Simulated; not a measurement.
# Re2Si4, r2SCAN: a self-consistent calculation at fixed positions

Program: an electronic-structure code (development build), plane waves with its own PAW datasets. The cell is a known structure type with other elements put in, at an estimated volume. It was generated, and needn't be a real material.

## Input

Lengths are in Å, energies in eV and positions fractional. Keys for the starting density, mixing and convergence are left out.

```yaml
crystal:
  lattice:
    - [5.625335, 0.0, 0.0]
    - [0.0, 3.449181, 0.0]
    - [0.0, 0.0, 4.919166]
  atoms:
    - { symbol: Re, position: [0.25, 0.25, 0.1535] }
    - { symbol: Re, position: [0.75, 0.75, 0.8465] }
    - { symbol: Si, position: [0.058, 0.25, 0.632] }
    - { symbol: Si, position: [0.442, 0.25, 0.632] }
    - { symbol: Si, position: [0.558, 0.75, 0.368] }
    - { symbol: Si, position: [0.942, 0.75, 0.368] }
kpoints:
  mp_grid: { grid: [3, 5, 4], shift: [0.5, 0.0, 0.0] }
magnetization:
  spin_polarized: false
scf:
  occupations: { method: fermi_dirac }
  lower_state_search: "off"
hamiltonian:
  pseudopotentials: { kind: paw }
  xc: r2scan
basis:
  ecutwfc: 500
```

## Result

- Free energy: -24314.3063 eV per cell, -4052.3844 eV per atom (its zero depends on the PAW datasets)
- Energy extrapolated to zero smearing: -24314.2409 eV per cell
- Valence electrons: 46
- k-points at the start of the run: 18
- Spin: not polarised

Electrons near each atom are the smooth valence density's integral over a sphere (radii in Å: Re 1.40, Si 1.40). The spheres may overlap, only waves up to 11 Å⁻¹ are summed, and the values aren't ionic charges.

| Atom | Electrons |
|---|---|
| Re 1 | 13.55 |
| Re 2 | 13.55 |
| Si 3 | 4.04 |
| Si 4 | 4.04 |
| Si 5 | 4.04 |
| Si 6 | 4.04 |

Long-wave Fourier components of the smooth valence density, as the integral over the cell of the density times exp(-iG·r), in electrons:

| h k l | d, Å | Re | Im |
|---|---|---|---|
| 0 0 1 | 4.919 | 6.74 | 0.00 |
| 1 0 1 | 3.703 | -14.7 | 0.00 |
| 1 0 -1 | 3.703 | 14.7 | 0.00 |
| 1 1 0 | 2.941 | -17.6 | 0.00 |
| 1 -1 0 | 2.941 | 17.6 | 0.00 |
| 0 1 1 | 2.824 | -10.1 | 0.00 |
| 0 1 -1 | 2.824 | 10.1 | 0.00 |
| 2 0 0 | 2.813 | -12.7 | 0.00 |
| 1 1 1 | 2.524 | -6.79 | 0.00 |
| 1 1 -1 | 2.524 | -6.79 | 0.00 |
| 1 -1 1 | 2.524 | 6.79 | 0.00 |
| 1 -1 -1 | 2.524 | 6.79 | 0.00 |
| 0 0 2 | 2.460 | -4.79 | 0.00 |
| 2 0 1 | 2.442 | -8.13 | 0.00 |

This state isn't known to be the ground state.
